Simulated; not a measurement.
# Bi4I4S4, a composed functional: a self-consistent calculation at fixed positions

Program: an electronic-structure code (development build), plane waves with its own PAW datasets. The cell is strained, with displaced atoms. It was generated, and needn't be a real material.

## Input

Lengths are in Å, energies in eV and positions fractional. Keys for the starting density, mixing and convergence are left out.

```yaml
crystal:
  lattice:
    - [8.591411, -0.004917, 0.012658]
    - [-0.0059, 10.237561, 0.018015]
    - [0.006194, 0.007348, 4.15262]
  atoms:
    - { symbol: Bi, position: [0.150284, 0.108698, 0.210038] }
    - { symbol: Bi, position: [0.882186, 0.885668, 0.728235] }
    - { symbol: Bi, position: [0.63149, 0.374821, 0.234523] }
    - { symbol: Bi, position: [0.341817, 0.644532, 0.740497] }
    - { symbol: I, position: [0.486072, 0.822138, 0.227397] }
    - { symbol: I, position: [0.520082, 0.177376, 0.735164] }
    - { symbol: I, position: [0.976094, 0.692639, 0.241474] }
    - { symbol: I, position: [0.024256, 0.322496, 0.769497] }
    - { symbol: S, position: [0.842642, 0.01817, 0.264282] }
    - { symbol: S, position: [0.181577, 0.958449, 0.739548] }
    - { symbol: S, position: [0.322737, 0.463897, 0.236305] }
    - { symbol: S, position: [0.679221, 0.530744, 0.799147] }
kpoints:
  mp_grid: { grid: [2, 2, 4], shift: [0.5, 0.5, 0.0] }
magnetization:
  spin_polarized: false
scf:
  occupations: { method: fermi_dirac }
  lower_state_search: "off"
hamiltonian:
  pseudopotentials: { kind: paw }
  xc: { exchange: r2scan, correlation: pbe }
basis:
  ecutwfc: 500
```

## Result

- Free energy: -83374.3314 eV per cell, -6947.8610 eV per atom (its zero depends on the PAW datasets)
- Energy extrapolated to zero smearing: -83374.3311 eV per cell
- Valence electrons: 152
- k-points at the start of the run: 8
- Spin: not polarised

Electrons near each atom are the smooth valence density's integral over a sphere (radii in Å: Bi 1.40, I 1.40, S 1.32). The spheres may overlap, only waves up to 11 Å⁻¹ are summed, and the values aren't ionic charges.

| Atom | Electrons |
|---|---|
| Bi 1 | 12.62 |
| Bi 2 | 12.80 |
| Bi 3 | 12.66 |
| Bi 4 | 12.52 |
| I 5 | 15.13 |
| I 6 | 15.14 |
| I 7 | 15.16 |
| I 8 | 15.09 |
| S 9 | 5.48 |
| S 10 | 5.41 |
| S 11 | 5.23 |
| S 12 | 5.32 |

Long-wave Fourier components of the smooth valence density, as its integral over the cell times exp(-iG·r), in electrons:

| h k l | d, Å | Re | Im |
|---|---|---|---|
| 0 1 0 | 10.238 | 4.21 | 2.69 |
| 1 0 0 | 8.591 | 1.71 | -2.96 |
| 1 -1 0 | 6.585 | 6.05 | -4.30 |
| 1 1 0 | 6.577 | 8.70 | 1.51 |
| 0 2 0 | 5.119 | -18.4 | 3.79 |
| 1 -2 0 | 4.400 | 23.4 | -1.03 |
| 1 2 0 | 4.395 | -18.6 | 3.10 |
| 2 0 0 | 4.296 | 33.2 | -0.69 |
| 0 0 1 | 4.153 | 5.30 | 0.09 |
| 2 -1 0 | 3.963 | 39.0 | 1.97 |
| 2 1 0 | 3.959 | -32.4 | 2.37 |
| 0 1 1 | 3.853 | 12.3 | -1.63 |
| 0 1 -1 | 3.843 | -16.4 | -1.34 |
| 1 0 1 | 3.743 | 2.78 | 0.94 |

This state isn't known to be the ground state.
